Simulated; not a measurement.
# TaSe2Pb, r2SCAN: a self-consistent calculation at fixed positions

Program: an electronic-structure code (development build), plane waves with its own PAW datasets. The cell is strained, with displaced atoms. It was generated, and needn't be a real material.

## Input

Lengths are in Å, energies in eV and positions fractional. Keys for the starting density, mixing and convergence are left out.

```yaml
crystal:
  lattice:
    - [3.533403, 0.006296, -0.005848]
    - [-1.761249, 3.013227, -0.011243]
    - [-0.015895, -0.044464, 9.489962]
  atoms:
    - { symbol: Ta, position: [0.321095, 0.649763, 0.503384] }
    - { symbol: Se, position: [0.009928, 0.989858, 0.314414] }
    - { symbol: Se, position: [0.996898, 0.999332, 0.687467] }
    - { symbol: Pb, position: [0.005184, 0.024463, 0.998927] }
kpoints:
  mp_grid: { grid: [6, 6, 2], shift: [0.0, 0.0, 0.0] }
magnetization:
  spin_polarized: false
scf:
  occupations: { method: fermi_dirac }
  lower_state_search: "off"
hamiltonian:
  pseudopotentials: { kind: paw }
  xc: r2scan
basis:
  ecutwfc: 500
```

## Result

- Free energy: -32824.2745 eV per cell, -8206.0686 eV per atom (its zero depends on the PAW datasets)
- Energy extrapolated to zero smearing: -32824.2473 eV per cell
- Valence electrons: 59
- k-points at the start of the run: 40
- Spin: not polarised

Electrons near each atom are the smooth valence density's integral over a sphere (radii in Å: Ta 1.40, Se 1.40, Pb 1.40). The spheres may overlap, only waves up to 11 Å⁻¹ are summed, and the values aren't ionic charges.

| Atom | Electrons |
|---|---|
| Ta 1 | 10.99 |
| Se 2 | 15.12 |
| Se 3 | 15.16 |
| Pb 4 | 11.90 |

Long-wave Fourier components of the smooth valence density, as the integral over the cell of the density times exp(-iG·r), in electrons:

| h k l | d, Å | Re | Im |
|---|---|---|---|
| 0 0 1 | 9.490 | -10.9 | 0.41 |
| 0 0 2 | 4.745 | 1.21 | -0.04 |
| 0 0 3 | 3.163 | 22.1 | 0.23 |
| 1 0 0 | 3.054 | 26.7 | -6.69 |
| 1 -1 0 | 3.044 | 26.2 | 5.50 |
| 0 1 0 | 3.016 | 25.3 | 4.86 |
| 1 0 -1 | 2.913 | 2.30 | 5.52 |
| 1 0 1 | 2.900 | 0.91 | 5.61 |
| 1 -1 1 | 2.900 | 0.33 | -4.02 |
| 1 -1 -1 | 2.897 | 3.34 | -4.24 |
| 0 1 -1 | 2.882 | 1.97 | -6.37 |
| 0 1 1 | 2.867 | 2.89 | -6.25 |
| 1 0 -2 | 2.577 | -10.0 | -5.01 |
| 1 -1 2 | 2.564 | -8.68 | 6.37 |

This state isn't known to be the ground state.
